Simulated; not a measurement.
# As2B3, HSE06: a self-consistent calculation at fixed positions

Program: an electronic-structure code (development build), plane waves with its own PAW datasets. The cell is a crystal's, with a point defect. It was generated, and needn't be a real material.

## Input

Lengths are in Å, energies in eV and positions fractional. Keys for the starting density, mixing and convergence are left out.

```yaml
crystal:
  lattice:
    - [4.840315, 2.828472, -0.010711]
    - [-1.605048, 2.81394, -0.006201]
    - [-0.002402, -0.009016, 3.380854]
  atoms:
    - { symbol: As, position: [0.998318, 0.963561, 0.992956] }
    - { symbol: As, position: [0.493481, 0.486382, 0.972685] }
    - { symbol: B, position: [0.149261, 0.502126, 0.478114] }
    - { symbol: B, position: [0.338792, 0.939997, 0.490706] }
    - { symbol: B, position: [0.851553, 0.518177, 0.525713] }
kpoints:
  mp_grid: { grid: [2, 4, 3], shift: [0, 0, 0] }
magnetization:
  spin_polarized: false
scf:
  occupations: { method: fermi_dirac, width: 0.0123 }
hamiltonian:
  pseudopotentials: { kind: paw }
  xc: hse06
basis:
  ecutwfc: 420
```

## Result

The hybrid ran on the mesh above. Its free energy and density were then corrected to a 3×6×5 mesh, by adding the change that a PBE run showed between the two meshes.

- Free energy: -10176.2375 eV per cell, -2035.2475 eV per atom (its zero depends on the PAW datasets)
- Valence electrons: 39
- k-points at the start of the run: 14
- Spin: not polarised

Electrons near each atom are the smooth valence density's integral over a sphere (radii in Å: As 1.40, B 1.15). The spheres may overlap, only waves up to 11 Å⁻¹ are summed, and the values aren't ionic charges.

| Atom | Electrons |
|---|---|
| As 1 | 14.06 |
| As 2 | 13.87 |
| B 3 | 3.06 |
| B 4 | 2.69 |
| B 5 | 2.70 |

Long-wave Fourier components of the smooth valence density, as its integral over the cell times exp(-iG·r), in electrons:

| h k l | d, Å | Re | Im |
|---|---|---|---|
| 1 0 0 | 5.606 | 1.58 | -2.38 |
| 0 0 1 | 3.381 | 16.5 | 2.25 |
| 0 1 0 | 3.239 | -1.81 | 2.24 |
| 1 0 -1 | 2.900 | -0.39 | 1.98 |
| 1 0 1 | 2.890 | -0.99 | -0.37 |
| 1 1 0 | 2.817 | 17.0 | 2.45 |
| 2 0 0 | 2.803 | 17.8 | 1.94 |
| 1 -1 0 | 2.792 | 16.5 | -3.22 |
| 0 1 -1 | 2.344 | 0.82 | 1.85 |
| 0 1 1 | 2.334 | 0.86 | -0.35 |
| 1 1 -1 | 2.170 | 16.0 | 1.60 |
| 2 0 -1 | 2.162 | 16.1 | -1.29 |
| 1 1 1 | 2.159 | 15.7 | 4.78 |
| 1 -1 1 | 2.154 | 16.5 | -0.02 |

This state isn't known to be the ground state.
